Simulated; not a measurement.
# ZnSnCu2Se4, a composed functional: a self-consistent calculation at fixed positions

Program: an electronic-structure code (development build), plane waves with its own PAW datasets. The cell is a known structure type with other elements put in, at an estimated volume. It was generated, and needn't be a real material.

## Input

Lengths are in Å, energies in eV and positions fractional. Keys for the starting density, mixing and convergence are left out.

```yaml
crystal:
  lattice:
    - [0.0, 5.630065, 0.0]
    - [5.630065, 0.0, 0.0]
    - [2.815032, 2.815032, -5.478916]
  atoms:
    - { symbol: Zn, position: [0.0, 0.0, 0.0] }
    - { symbol: Sn, position: [0.5, 0.5, 0.0] }
    - { symbol: Cu, position: [0.25, 0.75, 0.5] }
    - { symbol: Cu, position: [0.75, 0.25, 0.5] }
    - { symbol: Se, position: [0.60342, 0.60342, 0.27356] }
    - { symbol: Se, position: [0.39658, 0.87698, 0.72644] }
    - { symbol: Se, position: [0.12302, 0.12302, 0.27356] }
    - { symbol: Se, position: [0.87698, 0.39658, 0.72644] }
kpoints:
  mp_grid: { grid: [4, 4, 4], shift: [0.0, 0.0, 0.0] }
magnetization:
  spin_polarized: false
scf:
  occupations: { method: fermi_dirac }
  lower_state_search: "off"
hamiltonian:
  pseudopotentials: { kind: paw }
  xc: { exchange: { slater: 0.27, rpbe: 0.73 }, correlation: pbe }
basis:
  ecutwfc: 420
```

## Result

- Free energy: -44235.6196 eV per cell, -5529.4525 eV per atom (its zero depends on the PAW datasets)
- Energy extrapolated to zero smearing: -44235.6142 eV per cell
- Valence electrons: 128
- k-points at the start of the run: 13
- Spin: not polarised

Electrons near each atom are the smooth valence density's integral over a sphere (radii in Å: Zn 1.40, Sn 1.40, Cu 1.40, Se 1.40). The spheres may overlap, only waves up to 11 Å⁻¹ are summed, and the values aren't ionic charges.

| Atom | Electrons |
|---|---|
| Zn 1 | 11.14 |
| Sn 2 | 12.55 |
| Cu 3 | 18.79 |
| Cu 4 | 18.79 |
| Se 5 | 15.25 |
| Se 6 | 15.25 |
| Se 7 | 15.25 |
| Se 8 | 15.25 |

Long-wave Fourier components of the smooth valence density, as its integral over the cell times exp(-iG·r), in electrons:

| h k l | d, Å | Re | Im |
|---|---|---|---|
| 0 0 1 | 5.479 | -21.0 | 0.00 |
| 0 1 1 | 5.008 | -2.97 | 0.00 |
| 1 0 1 | 5.008 | -2.97 | 0.00 |
| 0 1 0 | 5.008 | -2.97 | 0.00 |
| 1 0 0 | 5.008 | -2.97 | 0.00 |
| 1 1 1 | 3.981 | -12.8 | 0.00 |
| 1 -1 0 | 3.981 | -12.8 | 0.00 |
| 1 1 0 | 3.221 | 47.3 | -44.8 |
| 1 1 2 | 3.221 | 47.3 | 44.8 |
| 1 -1 1 | 3.221 | 47.3 | -44.8 |
| 1 -1 -1 | 3.221 | 47.3 | 44.8 |
| 0 1 2 | 3.064 | 2.60 | 0.00 |
| 0 1 -1 | 3.064 | 2.60 | 0.00 |
| 1 0 2 | 3.064 | 2.60 | 0.00 |

This state isn't known to be the ground state.
